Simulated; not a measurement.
# Sn2Lu2Al, LDA: a self-consistent calculation at fixed positions

Program: an electronic-structure code (development build), plane waves with its own PAW datasets. The cell is a known structure type with other elements put in, at an estimated volume. It was generated, and needn't be a real material.

## Input

Lengths are in Å, energies in eV and positions fractional. Keys for the starting density, mixing and convergence are left out.

```yaml
crystal:
  lattice:
    - [0.0, 0.0, 4.23749]
    - [4.505304, -3.020968, 2.118745]
    - [4.505304, 3.020968, -2.118745]
  atoms:
    - { symbol: Sn, position: [0.79, 0.71, 0.29] }
    - { symbol: Sn, position: [0.21, 0.29, 0.71] }
    - { symbol: Lu, position: [0.5, 0.71218, 0.71218] }
    - { symbol: Lu, position: [0.5, 0.28782, 0.28782] }
    - { symbol: Al, position: [0.0, 0.0, 0.0] }
kpoints:
  mp_grid: { grid: [5, 4, 4], shift: [0.0, 0.5, 0.5] }
magnetization:
  spin_polarized: false
scf:
  occupations: { method: fermi_dirac, width: 0.0176 }
  lower_state_search: "off"
hamiltonian:
  pseudopotentials: { kind: paw }
  xc: lda
basis:
  ecutwfc: 420
```

## Result

- Free energy: -41260.0174 eV per cell, -8252.0035 eV per atom (its zero depends on the PAW datasets)
- Energy extrapolated to zero smearing: -41260.0145 eV per cell
- Valence electrons: 81
- k-points at the start of the run: 26
- Spin: not polarised

Electrons near each atom are the smooth valence density's integral over a sphere (radii in Å: Sn 1.40, Lu 1.40, Al 1.40). The spheres may overlap, only waves up to 11 Å⁻¹ are summed, and the values aren't ionic charges.

| Atom | Electrons |
|---|---|
| Sn 1 | 12.65 |
| Sn 2 | 12.65 |
| Lu 3 | 22.89 |
| Lu 4 | 22.89 |
| Al 5 | 2.05 |

Long-wave Fourier components of the smooth valence density, as its integral over the cell times exp(-iG·r), in electrons:

| h k l | d, Å | Re | Im |
|---|---|---|---|
| 0 0 1 | 5.018 | -14.0 | 0.00 |
| 0 1 0 | 5.018 | -14.0 | 0.00 |
| 0 1 1 | 4.505 | -13.8 | 0.00 |
| 1 0 -1 | 3.835 | -9.43 | 0.00 |
| 1 1 0 | 3.835 | -9.43 | 0.00 |
| 1 0 0 | 3.469 | -31.6 | 0.00 |
| 1 1 -1 | 3.469 | -31.6 | 0.00 |
| 0 1 -1 | 3.021 | 20.5 | 0.00 |
| 1 0 -2 | 2.749 | 32.9 | 0.00 |
| 1 1 1 | 2.749 | 32.9 | 0.00 |
| 1 2 0 | 2.749 | 32.9 | 0.00 |
| 1 -1 -1 | 2.749 | 32.9 | 0.00 |
| 0 1 2 | 2.689 | 17.5 | 0.00 |
| 0 2 1 | 2.689 | 17.5 | 0.00 |

This state isn't known to be the ground state.
